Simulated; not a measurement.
# Sn4Sb4, a composed functional: a self-consistent calculation at fixed positions

Program: an electronic-structure code (development build), plane waves with its own PAW datasets. The cell is strained, with displaced atoms. It was generated, and needn't be a real material.

## Input

Lengths are in Å, energies in eV and positions fractional. Keys for the starting density, mixing and convergence are left out.

```yaml
crystal:
  lattice:
    - [6.199991, -0.007141, 0.027671]
    - [0.059952, 6.114509, -0.033744]
    - [0.094684, 0.031335, 6.112207]
  atoms:
    - { symbol: Sn, position: [0.981498, 0.020342, 0.970669] }
    - { symbol: Sn, position: [0.504758, 0.516908, 0.001999] }
    - { symbol: Sn, position: [0.99102, 0.518812, 0.485689] }
    - { symbol: Sn, position: [0.487073, 0.000293, 0.475037] }
    - { symbol: Sb, position: [0.481356, 0.483918, 0.488153] }
    - { symbol: Sb, position: [0.014269, 0.952686, 0.496244] }
    - { symbol: Sb, position: [0.506926, 0.991637, 0.014582] }
    - { symbol: Sb, position: [0.003881, 0.500154, 0.000475] }
kpoints:
  mp_grid: { grid: [3, 3, 3], shift: [0.0, 0.5, 0.5] }
magnetization:
  spin_polarized: false
scf:
  occupations: { method: fermi_dirac }
  lower_state_search: "off"
hamiltonian:
  pseudopotentials: { kind: paw }
  xc: { exchange: r2scan, correlation: pbesol }
basis:
  ecutwfc: 500
```

## Result

- Free energy: -50223.9887 eV per cell, -6277.9986 eV per atom (its zero depends on the PAW datasets)
- Energy extrapolated to zero smearing: -50223.9319 eV per cell
- Valence electrons: 116
- k-points at the start of the run: 14
- Spin: not polarised

Electrons near each atom are the smooth valence density's integral over a sphere (radii in Å: Sn 1.40, Sb 1.40). The spheres may overlap, only waves up to 11 Å⁻¹ are summed, and the values aren't ionic charges.

| Atom | Electrons |
|---|---|
| Sn 1 | 12.13 |
| Sn 2 | 12.13 |
| Sn 3 | 12.21 |
| Sn 4 | 12.16 |
| Sb 5 | 13.08 |
| Sb 6 | 13.18 |
| Sb 7 | 13.14 |
| Sb 8 | 13.09 |

Long-wave Fourier components of the smooth valence density, as its integral over the cell times exp(-iG·r), in electrons:

| h k l | d, Å | Re | Im |
|---|---|---|---|
| 1 0 0 | 6.199 | -0.01 | -0.97 |
| 0 1 0 | 6.115 | -0.44 | 4.28 |
| 0 0 1 | 6.112 | -0.04 | -3.37 |
| 1 0 1 | 4.396 | -0.77 | 8.59 |
| 1 1 0 | 4.372 | -0.57 | 3.25 |
| 1 -1 0 | 4.334 | -0.95 | -2.09 |
| 0 1 -1 | 4.324 | -0.24 | -3.86 |
| 0 1 1 | 4.322 | 0.57 | -2.07 |
| 1 0 -1 | 4.309 | -0.02 | 0.01 |
| 1 1 1 | 3.579 | -3.17 | -1.46 |
| 1 -1 1 | 3.560 | -3.88 | 13.9 |
| 1 1 -1 | 3.533 | -3.39 | -9.09 |
| 1 -1 -1 | 3.512 | -2.58 | 6.29 |
| 2 0 0 | 3.099 | 68.9 | 2.96 |

This state isn't known to be the ground state.
